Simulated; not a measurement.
# I2Li2O4H8, PBE: a self-consistent calculation at fixed positions

Program: an electronic-structure code (development build), plane waves with its own PAW datasets. The cell is strained, with displaced atoms. It was generated, and needn't be a real material.

## Input

Lengths are in Å, energies in eV and positions fractional. Keys for the starting density, mixing and convergence are left out.

```yaml
crystal:
  lattice:
    - [5.292875, -0.011376, -0.003101]
    - [2.579128, 6.23668, -0.087059]
    - [1.080837, 2.975647, 5.752767]
  atoms:
    - { symbol: I, position: [0.252251, 0.127672, 0.221994] }
    - { symbol: I, position: [0.727611, 0.872958, 0.779764] }
    - { symbol: Li, position: [0.297824, 0.405166, 0.47176] }
    - { symbol: Li, position: [0.703394, 0.602427, 0.517994] }
    - { symbol: O, position: [0.988823, 0.719188, 0.305434] }
    - { symbol: O, position: [0.027752, 0.290762, 0.69426] }
    - { symbol: O, position: [0.610239, 0.46387, 0.324844] }
    - { symbol: O, position: [0.387722, 0.509104, 0.699843] }
    - { symbol: H, position: [0.990797, 0.712041, 0.16154] }
    - { symbol: H, position: [0.024934, 0.30404, 0.832574] }
    - { symbol: H, position: [0.075256, 0.80636, 0.293323] }
    - { symbol: H, position: [0.915175, 0.194951, 0.716264] }
    - { symbol: H, position: [0.548976, 0.631459, 0.175369] }
    - { symbol: H, position: [0.465816, 0.356244, 0.834455] }
    - { symbol: H, position: [0.726116, 0.365929, 0.256042] }
    - { symbol: H, position: [0.254425, 0.6509, 0.729766] }
kpoints:
  mp_grid: { grid: [4, 3, 3], shift: [0.0, 0.0, 0.5] }
magnetization:
  spin_polarized: false
scf:
  occupations: { method: fermi_dirac }
  lower_state_search: "off"
hamiltonian:
  pseudopotentials: { kind: paw }
  xc: pbe
basis:
  ecutwfc: 420
```

## Result

- Free energy: -17838.0727 eV per cell, -1114.8795 eV per atom (its zero depends on the PAW datasets)
- Energy extrapolated to zero smearing: -17838.0727 eV per cell
- Valence electrons: 72
- k-points at the start of the run: 19
- Spin: not polarised

Electrons near each atom are the smooth valence density's integral over a sphere (radii in Å: I 1.40, Li 1.40, O 0.95, H 0.66). The spheres may overlap, only waves up to 11 Å⁻¹ are summed, and the values aren't ionic charges.

| Atom | Electrons |
|---|---|
| I 1 | 15.17 |
| I 2 | 15.14 |
| Li 3 | 3.55 |
| Li 4 | 3.19 |
| O 5 | 6.15 |
| O 6 | 6.03 |
| O 7 | 5.98 |
| O 8 | 5.97 |
| H 9 | 1.05 |
| H 10 | 1.10 |
| H 11 | 1.45 |
| H 12 | 1.00 |
| H 13 | 0.84 |
| H 14 | 1.02 |
| H 15 | 1.10 |
| H 16 | 0.87 |

Long-wave Fourier components of the smooth valence density, as its integral over the cell times exp(-iG·r), in electrons:

| h k l | d, Å | Re | Im |
|---|---|---|---|
| 0 0 1 | 5.794 | -6.74 | 0.13 |
| 0 1 0 | 5.583 | 0.83 | -0.80 |
| 0 1 1 | 5.407 | 2.42 | -0.23 |
| 1 0 0 | 4.895 | 0.20 | -0.76 |
| 1 1 0 | 4.549 | -14.4 | -0.01 |
| 1 1 1 | 4.394 | -16.3 | -2.21 |
| 1 0 -1 | 3.775 | 16.1 | 1.51 |
| 1 0 1 | 3.704 | -15.6 | -1.75 |
| 0 1 -1 | 3.342 | 16.5 | 0.84 |
| 1 2 1 | 3.247 | 0.58 | 1.05 |
| 0 1 2 | 3.229 | -16.7 | -0.21 |
| 1 -1 0 | 3.173 | 22.2 | 0.33 |
| 1 -1 -1 | 3.161 | 30.4 | 1.23 |
| 0 2 1 | 3.119 | -23.4 | 0.13 |

This state isn't known to be the ground state.
